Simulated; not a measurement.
# O8Ag6As2, r2SCAN: a self-consistent calculation at fixed positions

Program: an electronic-structure code (development build), plane waves with its own PAW datasets. The cell is a slab in vacuum. It was generated, and needn't be a real material.

## Input

Lengths are in Å, energies in eV and positions fractional. Keys for the starting density, mixing and convergence are left out.

```yaml
crystal:
  lattice:
    - [6.102894, 0.0, 0.0]
    - [0.033605, 6.079518, 0.0]
    - [0.0, 0.0, 15.419467]
  atoms:
    - { symbol: O, position: [0.358151, 0.326025, 0.321226] }
    - { symbol: O, position: [0.193069, 0.871565, 0.214915] }
    - { symbol: O, position: [0.368663, 0.674872, 0.045381] }
    - { symbol: O, position: [0.167912, 0.172608, 0.111856] }
    - { symbol: O, position: [0.654217, 0.352783, 0.026915] }
    - { symbol: O, position: [0.846763, 0.858721, 0.108382] }
    - { symbol: O, position: [0.683442, 0.657979, 0.310044] }
    - { symbol: O, position: [0.865157, 0.200898, 0.238861] }
    - { symbol: Ag, position: [0.998925, 0.522663, 0.26874] }
    - { symbol: Ag, position: [0.490445, 0.751887, 0.174298] }
    - { symbol: Ag, position: [0.984484, 0.515343, 0.079007] }
    - { symbol: Ag, position: [0.529976, 0.287272, 0.169239] }
    - { symbol: Ag, position: [0.23359, 0.990592, 0.366436] }
    - { symbol: Ag, position: [0.758951, 0.977939, 0.354344] }
    - { symbol: As, position: [0.020946, 0.007583, 0.163685] }
    - { symbol: As, position: [0.491996, 0.501726, 0.364114] }
kpoints:
  mp_grid: { grid: [3, 3, 1], shift: [0.5, 0.5, 0.0] }
magnetization:
  spin_polarized: false
scf:
  occupations: { method: fermi_dirac, width: 0.0175 }
  lower_state_search: "off"
hamiltonian:
  pseudopotentials: { kind: paw }
  xc: r2scan
basis:
  ecutwfc: 500
```

## Result

- Free energy: -59878.4723 eV per cell, -3742.4045 eV per atom (its zero depends on the PAW datasets)
- Energy extrapolated to zero smearing: -59878.4612 eV per cell
- Valence electrons: 192
- k-points at the start of the run: 5
- Spin: not polarised

Electrons near each atom are the smooth valence density's integral over a sphere (radii in Å: O 0.95, Ag 1.40, As 1.40). The spheres may overlap, only waves up to 11 Å⁻¹ are summed, and the values aren't ionic charges.

| Atom | Electrons |
|---|---|
| O 1 | 5.99 |
| O 2 | 6.00 |
| O 3 | 5.27 |
| O 4 | 5.89 |
| O 5 | 5.24 |
| O 6 | 5.78 |
| O 7 | 5.76 |
| O 8 | 5.64 |
| Ag 9 | 17.96 |
| Ag 10 | 18.03 |
| Ag 11 | 17.76 |
| Ag 12 | 17.84 |
| Ag 13 | 17.85 |
| Ag 14 | 17.95 |
| As 15 | 17.62 |
| As 16 | 15.96 |

Long-wave Fourier components of the smooth valence density, as the integral over the cell of the density times exp(-iG·r), in electrons:

| h k l | d, Å | Re | Im |
|---|---|---|---|
| 0 0 1 | 15.419 | 23.9 | -145 |
| 0 0 2 | 7.710 | -48.0 | -15.1 |
| 1 0 0 | 6.103 | 1.55 | 1.51 |
| 0 1 0 | 6.080 | -3.51 | 5.66 |
| 1 0 1 | 5.675 | 12.0 | 1.38 |
| 1 0 -1 | 5.675 | 10.3 | 3.73 |
| 0 1 1 | 5.656 | -13.6 | -2.97 |
| 0 1 -1 | 5.656 | -22.7 | 1.42 |
| 0 0 3 | 5.140 | 9.77 | -24.2 |
| 1 0 2 | 4.785 | -0.46 | -13.1 |
| 1 0 -2 | 4.785 | -0.34 | 10.7 |
| 0 1 2 | 4.774 | -7.65 | 9.92 |
| 0 1 -2 | 4.774 | -5.40 | -12.8 |
| 1 1 0 | 4.319 | 11.9 | -5.62 |

This state isn't known to be the ground state.
